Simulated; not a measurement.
# TlPd2Y, PBE: a self-consistent calculation at fixed positions

Program: an electronic-structure code (development build), plane waves with its own PAW datasets. The cell is a known structure type with other elements put in, then strained and with its atoms displaced. It was generated, and needn't be a real material.

## Input

Lengths are in Å, energies in eV and positions fractional. Keys for the starting density, mixing and convergence are left out.

```yaml
crystal:
  lattice:
    - [-0.028521, 3.476714, 3.376226]
    - [3.516046, -0.030333, 3.378038]
    - [3.438696, 3.401176, 0.047017]
  atoms:
    - { symbol: Tl, position: [0.958028, 0.975227, 0.035876] }
    - { symbol: Pd, position: [0.330262, 0.272942, 0.225935] }
    - { symbol: Pd, position: [0.771164, 0.72635, 0.742611] }
    - { symbol: "Y", position: [0.548654, 0.497858, 0.538592] }
kpoints:
  mp_grid: { grid: [5, 5, 5], shift: [0.0, 0.5, 0.5] }
magnetization:
  spin_polarized: false
scf:
  occupations: { method: fermi_dirac }
  lower_state_search: "off"
hamiltonian:
  pseudopotentials: { kind: paw }
  xc: pbe
basis:
  ecutwfc: 420
```

## Result

- Free energy: -29240.2358 eV per cell, -7310.0589 eV per atom (its zero depends on the PAW datasets)
- Energy extrapolated to zero smearing: -29240.1993 eV per cell
- Valence electrons: 60
- k-points at the start of the run: 63
- Spin: not polarised

Electrons near each atom are the smooth valence density's integral over a sphere (radii in Å: Tl 1.40, Pd 1.40, Y 1.40). The spheres may overlap, only waves up to 11 Å⁻¹ are summed, and the values aren't ionic charges.

| Atom | Electrons |
|---|---|
| Tl 1 | 11.47 |
| Pd 2 | 17.36 |
| Pd 3 | 17.32 |
| Y 4 | 9.00 |

Long-wave Fourier components of the smooth valence density, as its integral over the cell times exp(-iG·r), in electrons:

| h k l | d, Å | Re | Im |
|---|---|---|---|
| 0 1 0 | 4.002 | -2.23 | 1.29 |
| 1 0 0 | 4.000 | -2.94 | 6.02 |
| 1 1 1 | 3.959 | 10.3 | 3.54 |
| 0 0 1 | 3.886 | 3.39 | -0.17 |
| 0 1 1 | 3.490 | -11.8 | -4.61 |
| 1 0 1 | 3.453 | -11.9 | 2.69 |
| 1 1 0 | 3.353 | -10.0 | 8.90 |
| 1 -1 0 | 2.493 | 27.9 | -6.92 |
| 1 2 1 | 2.436 | 25.4 | -3.86 |
| 2 1 1 | 2.422 | 21.9 | -9.29 |
| 1 1 2 | 2.418 | 26.3 | -5.04 |
| 1 0 -1 | 2.401 | 25.1 | -5.27 |
| 0 1 -1 | 2.389 | 26.8 | 1.10 |
| 0 2 1 | 2.118 | 4.87 | 1.48 |

This state isn't known to be the ground state.
